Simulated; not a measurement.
# GdB6, PBE: a self-consistent calculation at fixed positions

Program: an electronic-structure code (development build), plane waves with its own PAW datasets. The cell is a known structure type with other elements put in, at an estimated volume. It was generated, and needn't be a real material.

## Input

Lengths are in Å, energies in eV and positions fractional. Keys for the starting density, mixing and convergence are left out.

```yaml
crystal:
  lattice:
    - [4.09764986, 0.0, 0.0]
    - [0.0, 4.09764986, 0.0]
    - [0.0, 0.0, 4.09764986]
  atoms:
    - { symbol: Gd, position: [0.5, 0.5, 0.5] }
    - { symbol: B, position: [0.293, 0.0, 0.0] }
    - { symbol: B, position: [0.0, 0.293, 0.0] }
    - { symbol: B, position: [0.707, 0.0, 0.0] }
    - { symbol: B, position: [0.0, 0.707, 0.0] }
    - { symbol: B, position: [0.0, 0.0, 0.293] }
    - { symbol: B, position: [0.0, 0.0, 0.707] }
kpoints:
  mp_grid: { grid: [5, 5, 5], shift: [0.0, 0.0, 0.0] }
magnetization:
  spin_polarized: true
scf:
  occupations: { method: fermi_dirac }
hamiltonian:
  pseudopotentials: { kind: paw }
  xc: pbe
basis:
  ecutwfc: 420
```

## Result

- Free energy: -10270.7418 eV per cell, -1467.2488 eV per atom (its zero depends on the PAW datasets)
- Energy extrapolated to zero smearing: -10270.7005 eV per cell
- Valence electrons: 36
- k-points at the start of the run: 10
- Spin: collinear
- Total spin moment of the cell: about 6.7 μB

Electrons near each atom are the smooth valence density's integral over a sphere (radii in Å: Gd 1.40, B 1.15). The spheres may overlap, only waves up to 11 Å⁻¹ are summed, and the values aren't ionic charges. The spin moments are the program's own, from other spheres that don't overlap.

| Atom | Electrons | Spin moment, μB |
|---|---|---|
| Gd 1 | 15.66 | 6.70 |
| B 2 | 3.75 | 0.00 |
| B 3 | 3.75 | 0.00 |
| B 4 | 3.75 | 0.00 |
| B 5 | 3.75 | 0.00 |
| B 6 | 3.75 | 0.00 |
| B 7 | 3.75 | 0.00 |

Long-wave Fourier components of the smooth valence density, as its integral over the cell times exp(-iG·r), in electrons:

| h k l | d, Å | Re | Im |
|---|---|---|---|
| 0 0 1 | 4.098 | -5.89 | 0.00 |
| 0 1 0 | 4.098 | -5.89 | 0.00 |
| 1 0 0 | 4.098 | -5.89 | 0.00 |
| 0 1 1 | 2.897 | 11.4 | 0.00 |
| 0 1 -1 | 2.897 | 11.4 | 0.00 |
| 1 0 1 | 2.897 | 11.4 | 0.00 |
| 1 0 -1 | 2.897 | 11.4 | 0.00 |
| 1 1 0 | 2.897 | 11.4 | 0.00 |
| 1 -1 0 | 2.897 | 11.4 | 0.00 |
| 1 1 1 | 2.366 | -9.75 | 0.00 |
| 1 1 -1 | 2.366 | -9.75 | 0.00 |
| 1 -1 1 | 2.366 | -9.75 | 0.00 |
| 1 -1 -1 | 2.366 | -9.75 | 0.00 |
| 0 0 2 | 2.049 | 8.21 | 0.00 |

This state isn't known to be the ground state.
